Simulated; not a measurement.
# Cd4As5I2, a composed functional: a self-consistent calculation at fixed positions

Program: an electronic-structure code (development build), plane waves with its own PAW datasets. The cell is a crystal's, with a point defect. It was generated, and needn't be a real material.

## Input

Lengths are in Å, energies in eV and positions fractional. Keys for the starting density, mixing and convergence are left out.

```yaml
crystal:
  lattice:
    - [4.165211, 4.726693, 0.011368]
    - [4.21692, -4.77216, 0.007677]
    - [1.442573, -0.010928, -7.763893]
  atoms:
    - { symbol: Cd, position: [0.397654, 0.081564, 0.711998] }
    - { symbol: Cd, position: [0.895523, 0.612397, 0.78761] }
    - { symbol: Cd, position: [0.623574, 0.889526, 0.282302] }
    - { symbol: Cd, position: [0.104681, 0.373771, 0.214376] }
    - { symbol: As, position: [0.171691, 0.08625, 0.036117] }
    - { symbol: As, position: [0.915978, 0.816678, 0.47638] }
    - { symbol: As, position: [0.818656, 0.919873, 0.980246] }
    - { symbol: As, position: [0.075301, 0.172312, 0.524643] }
    - { symbol: As, position: [0.812304, 0.204672, 0.738699] }
    - { symbol: I, position: [0.373901, 0.625954, 0.746247] }
    - { symbol: I, position: [0.618064, 0.371702, 0.258847] }
kpoints:
  mp_grid: { grid: [3, 3, 3], shift: [0.5, 0.5, 0.0] }
magnetization:
  spin_polarized: false
scf:
  occupations: { method: fermi_dirac }
  lower_state_search: "off"
hamiltonian:
  pseudopotentials: { kind: paw }
  xc: { exchange: { pbe: 0.81, rpw86: 0.19 }, correlation: lda }
basis:
  ecutwfc: 420
```

## Result

- Free energy: -72935.6066 eV per cell, -6630.5097 eV per atom (its zero depends on the PAW datasets)
- Energy extrapolated to zero smearing: -72935.5463 eV per cell
- Valence electrons: 189
- k-points at the start of the run: 14
- Spin: not polarised

Electrons near each atom are the smooth valence density's integral over a sphere (radii in Å: Cd 1.40, As 1.40, I 1.40). The spheres may overlap, only waves up to 11 Å⁻¹ are summed, and the values aren't ionic charges.

| Atom | Electrons |
|---|---|
| Cd 1 | 18.74 |
| Cd 2 | 18.79 |
| Cd 3 | 18.74 |
| Cd 4 | 18.75 |
| As 5 | 14.03 |
| As 6 | 14.03 |
| As 7 | 14.17 |
| As 8 | 14.28 |
| As 9 | 14.25 |
| I 10 | 15.15 |
| I 11 | 15.14 |

Long-wave Fourier components of the smooth valence density, as its integral over the cell times exp(-iG·r), in electrons:

| h k l | d, Å | Re | Im |
|---|---|---|---|
| 0 0 1 | 7.767 | -2.03 | 12.5 |
| 0 1 0 | 6.259 | 21.4 | -11.6 |
| 1 0 0 | 6.194 | 20.6 | 14.7 |
| 0 1 1 | 5.238 | -11.0 | 3.24 |
| 1 0 1 | 5.197 | 8.11 | 2.24 |
| 1 -1 0 | 4.749 | 17.9 | 10.2 |
| 0 1 -1 | 4.576 | 9.17 | -2.87 |
| 1 0 -1 | 4.552 | -5.10 | -4.27 |
| 1 1 0 | 4.122 | -28.7 | -2.64 |
| 1 -1 -1 | 4.053 | -21.4 | 17.9 |
| 1 -1 1 | 4.050 | 24.5 | -15.5 |
| 1 1 1 | 3.948 | -0.52 | 12.0 |
| 0 0 2 | 3.884 | -47.7 | -3.90 |
| 0 1 2 | 3.524 | 11.5 | 4.57 |

This state isn't known to be the ground state.
